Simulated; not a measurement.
# Pd4Sn4Sr4, PBE: a self-consistent calculation at fixed positions

Program: an electronic-structure code (development build), plane waves with its own PAW datasets. The cell is a known structure type with other elements put in, then strained and with its atoms displaced. It was generated, and needn't be a real material.

## Input

Lengths are in Å, energies in eV and positions fractional. Keys for the starting density, mixing and convergence are left out.

```yaml
crystal:
  lattice:
    - [7.795074, 0.026526, 0.035451]
    - [0.016341, 4.793495, 0.042164]
    - [0.037097, 0.071623, 8.156285]
  atoms:
    - { symbol: Pd, position: [0.323066, 0.258607, 0.384565] }
    - { symbol: Pd, position: [0.231729, 0.757477, 0.88419] }
    - { symbol: Pd, position: [0.745008, 0.241623, 0.08931] }
    - { symbol: Pd, position: [0.71832, 0.755966, 0.639379] }
    - { symbol: Sn, position: [0.200977, 0.21774, 0.077475] }
    - { symbol: Sn, position: [0.340318, 0.798245, 0.559462] }
    - { symbol: Sn, position: [0.66855, 0.270061, 0.384673] }
    - { symbol: Sn, position: [0.835491, 0.840508, 0.943722] }
    - { symbol: Sr, position: [0.021152, 0.198229, 0.624964] }
    - { symbol: Sr, position: [0.464407, 0.789924, 0.174881] }
    - { symbol: Sr, position: [0.559807, 0.314684, 0.806364] }
    - { symbol: Sr, position: [0.032667, 0.722951, 0.290721] }
kpoints:
  mp_grid: { grid: [3, 4, 3], shift: [0.5, 0.5, 0.0] }
magnetization:
  spin_polarized: false
scf:
  occupations: { method: fermi_dirac }
  lower_state_search: "off"
hamiltonian:
  pseudopotentials: { kind: paw }
  xc: pbe
basis:
  ecutwfc: 420
```

## Result

- Free energy: -66171.0002 eV per cell, -5514.2500 eV per atom (its zero depends on the PAW datasets)
- Energy extrapolated to zero smearing: -66170.9024 eV per cell
- Valence electrons: 168
- k-points at the start of the run: 18
- Spin: not polarised

Electrons near each atom are the smooth valence density's integral over a sphere (radii in Å: Pd 1.40, Sn 1.40, Sr 1.40). The spheres may overlap, only waves up to 11 Å⁻¹ are summed, and the values aren't ionic charges.

| Atom | Electrons |
|---|---|
| Pd 1 | 17.41 |
| Pd 2 | 17.20 |
| Pd 3 | 17.51 |
| Pd 4 | 17.23 |
| Sn 5 | 12.31 |
| Sn 6 | 12.32 |
| Sn 7 | 12.32 |
| Sn 8 | 12.41 |
| Sr 9 | 8.06 |
| Sr 10 | 8.17 |
| Sr 11 | 8.15 |
| Sr 12 | 8.10 |

Long-wave Fourier components of the smooth valence density, as its integral over the cell times exp(-iG·r), in electrons:

| h k l | d, Å | Re | Im |
|---|---|---|---|
| 0 0 1 | 8.155 | 3.95 | -3.21 |
| 1 0 0 | 7.795 | -11.6 | -0.98 |
| 1 0 1 | 5.660 | 8.32 | 8.50 |
| 1 0 -1 | 5.610 | 19.8 | 1.03 |
| 0 1 0 | 4.793 | 11.3 | -1.22 |
| 0 1 1 | 4.164 | -29.1 | 3.85 |
| 0 1 -1 | 4.101 | 39.4 | -1.32 |
| 1 1 0 | 4.095 | 10.1 | 5.28 |
| 0 0 2 | 4.077 | 15.1 | -1.44 |
| 1 -1 0 | 4.071 | -1.30 | -7.17 |
| 2 0 0 | 3.897 | -49.6 | -0.34 |
| 1 1 1 | 3.689 | 21.8 | 10.1 |
| 1 -1 -1 | 3.657 | -2.17 | -5.30 |
| 1 1 -1 | 3.631 | 8.77 | 4.76 |

This state isn't known to be the ground state.
